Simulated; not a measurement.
# Pt4Zr4Br4, a composed functional: a self-consistent calculation at fixed positions

Program: an electronic-structure code (development build), plane waves with its own PAW datasets. The cell is a known structure type with other elements put in, at an estimated volume. It was generated, and needn't be a real material.

## Input

Lengths are in Å, energies in eV and positions fractional. Keys for the starting density, mixing and convergence are left out.

```yaml
crystal:
  lattice:
    - [7.2034, 0.0, 0.0]
    - [0.0, 4.30077, 0.0]
    - [0.0, 0.0, 8.292549]
  atoms:
    - { symbol: Pt, position: [0.14473, 0.25, 0.06331] }
    - { symbol: Pt, position: [0.35527, 0.75, 0.56331] }
    - { symbol: Pt, position: [0.64473, 0.25, 0.43669] }
    - { symbol: Pt, position: [0.85527, 0.75, 0.93669] }
    - { symbol: Zr, position: [0.02709, 0.25, 0.68275] }
    - { symbol: Zr, position: [0.47291, 0.75, 0.18275] }
    - { symbol: Zr, position: [0.52709, 0.25, 0.81725] }
    - { symbol: Zr, position: [0.97291, 0.75, 0.31725] }
    - { symbol: Br, position: [0.25502, 0.25, 0.3786] }
    - { symbol: Br, position: [0.24498, 0.75, 0.8786] }
    - { symbol: Br, position: [0.75502, 0.25, 0.1214] }
    - { symbol: Br, position: [0.74498, 0.75, 0.6214] }
kpoints:
  mp_grid: { grid: [3, 4, 2], shift: [0.0, 0.5, 0.5] }
magnetization:
  spin_polarized: false
scf:
  occupations: { method: fermi_dirac }
  lower_state_search: "off"
hamiltonian:
  pseudopotentials: { kind: paw }
  xc: { exchange: pbe, correlation: pbe }
total_charge: -1
basis:
  ecutwfc: 420
```

## Result

- Free energy: -77944.2130 eV per cell, -6495.3511 eV per atom (its zero depends on the PAW datasets)
- Energy extrapolated to zero smearing: -77944.0101 eV per cell
- Valence electrons: 149
- k-points at the start of the run: 4
- Spin: not polarised

Electrons near each atom are the smooth valence density's integral over a sphere (radii in Å: Pt 1.40, Zr 1.40, Br 1.40). The spheres may overlap, only waves up to 11 Å⁻¹ are summed, and the values aren't ionic charges.

| Atom | Electrons |
|---|---|
| Pt 1 | 16.91 |
| Pt 2 | 16.91 |
| Pt 3 | 16.91 |
| Pt 4 | 16.91 |
| Zr 5 | 9.81 |
| Zr 6 | 9.81 |
| Zr 7 | 9.81 |
| Zr 8 | 9.81 |
| Br 9 | 6.21 |
| Br 10 | 6.21 |
| Br 11 | 6.21 |
| Br 12 | 6.21 |

Long-wave Fourier components of the smooth valence density, as its integral over the cell times exp(-iG·r), in electrons:

| h k l | d, Å | Re | Im |
|---|---|---|---|
| 1 0 1 | 5.438 | 20.2 | 0.00 |
| 1 0 -1 | 5.438 | 20.2 | 0.00 |
| 0 0 2 | 4.146 | 18.2 | 0.00 |
| 0 1 1 | 3.818 | -3.99 | 0.00 |
| 0 1 -1 | 3.818 | 3.99 | 0.00 |
| 2 0 0 | 3.602 | -0.47 | 0.00 |
| 1 0 2 | 3.594 | -17.5 | 0.00 |
| 1 0 -2 | 3.594 | 17.5 | 0.00 |
| 1 1 1 | 3.373 | -23.5 | 0.00 |
| 1 1 -1 | 3.373 | -23.5 | 0.00 |
| 1 -1 1 | 3.373 | 23.5 | 0.00 |
| 1 -1 -1 | 3.373 | 23.5 | 0.00 |
| 2 0 1 | 3.304 | -9.46 | 0.00 |
| 2 0 -1 | 3.304 | 9.46 | 0.00 |

This state isn't known to be the ground state.
